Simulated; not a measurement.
# Rh4Dy2, r2SCAN +U: a self-consistent calculation at fixed positions

Program: an electronic-structure code (development build), plane waves with its own PAW datasets. The cell is a known structure type with other elements put in, at an estimated volume. It was generated, and needn't be a real material.

## Input

Lengths are in Å, energies in eV and positions fractional. Keys for the starting density, mixing and convergence are left out.

```yaml
crystal:
  lattice:
    - [0.0, 3.725159, 3.725159]
    - [3.725159, 0.0, 3.725159]
    - [3.725159, 3.725159, 0.0]
  symmetry: { detect: false, time_reversal: true }
  atoms:
    - { symbol: Rh, position: [0.625, 0.625, 0.625] }
    - { symbol: Rh, position: [0.125, 0.625, 0.625] }
    - { symbol: Rh, position: [0.625, 0.625, 0.125] }
    - { symbol: Rh, position: [0.625, 0.125, 0.625] }
    - { symbol: Dy, position: [0.0, 0.0, 0.0] }
    - { symbol: Dy, position: [0.25, 0.25, 0.25] }
kpoints:
  mp_grid: { grid: [4, 4, 4], shift: [0.0, 0.0, 0.0] }
magnetization:
  spin_polarized: false
scf:
  occupations: { method: fermi_dirac }
hamiltonian:
  pseudopotentials: { kind: paw }
  xc: r2scan
  hubbard:
    projectors: all-electron-ortho-atomic
    sites: [{ species: Dy, l: f, u_eff: 5.9 }]
basis:
  ecutwfc: 500
```

## Result

- Free energy: -46888.5212 eV per cell, -7814.7535 eV per atom (its zero depends on the PAW datasets)
- Energy extrapolated to zero smearing: -46888.3713 eV per cell
- Valence electrons: 108
- k-points at the start of the run: 36
- Spin: not polarised

Electrons near each atom are the smooth valence density's integral over a sphere (radii in Å: Rh 1.40, Dy 1.40). The spheres may overlap, only waves up to 11 Å⁻¹ are summed, and the values aren't ionic charges.

| Atom | Electrons |
|---|---|
| Rh 1 | 16.47 |
| Rh 2 | 16.47 |
| Rh 3 | 16.47 |
| Rh 4 | 16.47 |
| Dy 5 | 18.04 |
| Dy 6 | 18.04 |

Eigenvalues of the Hubbard occupation matrices (for one spin):

- Dy 5 4f: 0.00 0.00 0.86 0.99 0.99 1.00 1.00
- Dy 6 4f: 0.00 0.00 0.86 0.99 0.99 1.00 1.00

Long-wave Fourier components of the smooth valence density, as its integral over the cell times exp(-iG·r), in electrons:

| h k l | d, Å | Re | Im |
|---|---|---|---|
| 0 0 1 | 4.301 | -3.46 | 3.46 |
| 0 1 0 | 4.301 | -3.45 | 3.45 |
| 1 0 0 | 4.301 | -3.45 | 3.45 |
| 1 1 1 | 4.301 | -3.46 | -3.46 |
| 0 1 -1 | 2.634 | 22.9 | 0.00 |
| 1 0 -1 | 2.634 | 22.9 | 0.00 |
| 1 -1 0 | 2.634 | 22.9 | 0.00 |
| 1 2 1 | 2.634 | 22.9 | 0.00 |
| 2 1 1 | 2.634 | 22.9 | 0.00 |
| 1 1 2 | 2.634 | 22.8 | 0.00 |
| 0 2 1 | 2.246 | 21.1 | 21.1 |
| 2 0 1 | 2.246 | 21.1 | 21.1 |
| 0 1 2 | 2.246 | 21.1 | 21.1 |
| 1 0 2 | 2.246 | 21.1 | 21.1 |

This state isn't known to be the ground state.
